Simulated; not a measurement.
# Li6Ag4Ge6, PBE: a self-consistent calculation at fixed positions

Program: an electronic-structure code (development build), plane waves with its own PAW datasets. The cell is a slab in vacuum. It was generated, and needn't be a real material.

## Input

Lengths are in Å, energies in eV and positions fractional. Keys for the starting density, mixing and convergence are left out.

```yaml
crystal:
  lattice:
    - [8.940827, 0.0, 0.0]
    - [-0.065414, -6.211045, 0.0]
    - [0.0, 0.0, 14.141886]
  atoms:
    - { symbol: Li, position: [0.626113, 0.278642, 0.093804] }
    - { symbol: Li, position: [0.107592, 0.726067, 0.071651] }
    - { symbol: Ag, position: [0.888643, 0.997066, 0.057313] }
    - { symbol: Ag, position: [0.086735, 0.468106, 0.229467] }
    - { symbol: Ag, position: [0.400146, 0.000926, 0.075035] }
    - { symbol: Ag, position: [0.608428, 0.528165, 0.236663] }
    - { symbol: Ge, position: [0.833757, 0.214883, 0.21738] }
    - { symbol: Ge, position: [0.874224, 0.734851, 0.248124] }
    - { symbol: Ge, position: [0.349991, 0.763642, 0.228152] }
    - { symbol: Ge, position: [0.369116, 0.196513, 0.229319] }
    - { symbol: Li, position: [0.871501, 0.48543, 0.071004] }
    - { symbol: Li, position: [0.127603, 0.970077, 0.250328] }
    - { symbol: Li, position: [0.368544, 0.517469, 0.091059] }
    - { symbol: Li, position: [0.61314, 0.006941, 0.257985] }
    - { symbol: Ge, position: [0.116819, 0.217501, 0.091957] }
    - { symbol: Ge, position: [0.662022, 0.771225, 0.080351] }
kpoints:
  mp_grid: { grid: [2, 3, 1], shift: [0.5, 0.0, 0.0] }
magnetization:
  spin_polarized: false
scf:
  occupations: { method: fermi_dirac }
  lower_state_search: "off"
hamiltonian:
  pseudopotentials: { kind: paw }
  xc: pbe
basis:
  ecutwfc: 420
```

## Result

- Free energy: -57357.7238 eV per cell, -3584.8577 eV per atom (its zero depends on the PAW datasets)
- Energy extrapolated to zero smearing: -57357.6111 eV per cell
- Valence electrons: 178
- k-points at the start of the run: 3
- Spin: not polarised

Electrons near each atom are the smooth valence density's integral over a sphere (radii in Å: Li 1.40, Ag 1.40, Ge 1.40). The spheres may overlap, only waves up to 11 Å⁻¹ are summed, and the values aren't ionic charges.

| Atom | Electrons |
|---|---|
| Li 1 | 2.79 |
| Li 2 | 2.62 |
| Ag 3 | 18.20 |
| Ag 4 | 18.13 |
| Ag 5 | 18.11 |
| Ag 6 | 18.06 |
| Ge 7 | 12.80 |
| Ge 8 | 12.72 |
| Ge 9 | 12.83 |
| Ge 10 | 12.83 |
| Li 11 | 2.74 |
| Li 12 | 2.82 |
| Li 13 | 2.69 |
| Li 14 | 2.75 |
| Ge 15 | 12.86 |
| Ge 16 | 12.81 |

Long-wave Fourier components of the smooth valence density, as its integral over the cell times exp(-iG·r), in electrons:

| h k l | d, Å | Re | Im |
|---|---|---|---|
| 0 0 1 | 14.142 | 77.9 | -132 |
| 1 0 0 | 8.940 | 2.74 | 5.95 |
| 1 0 1 | 7.557 | 4.80 | 3.17 |
| 1 0 -1 | 7.557 | 0.45 | 3.64 |
| 0 0 2 | 7.071 | -48.3 | -76.9 |
| 0 1 0 | 6.211 | 10.8 | 1.31 |
| 0 1 1 | 5.687 | 27.2 | 7.14 |
| 0 1 -1 | 5.687 | 26.7 | -9.83 |
| 1 0 2 | 5.546 | 2.16 | 2.38 |
| 1 0 -2 | 5.546 | 3.27 | 2.99 |
| 1 -1 0 | 5.126 | 11.1 | 9.43 |
| 1 1 0 | 5.076 | -18.8 | -16.6 |
| 1 -1 1 | 4.819 | 12.9 | 9.48 |
| 1 -1 -1 | 4.819 | 8.28 | 15.3 |

This state isn't known to be the ground state.
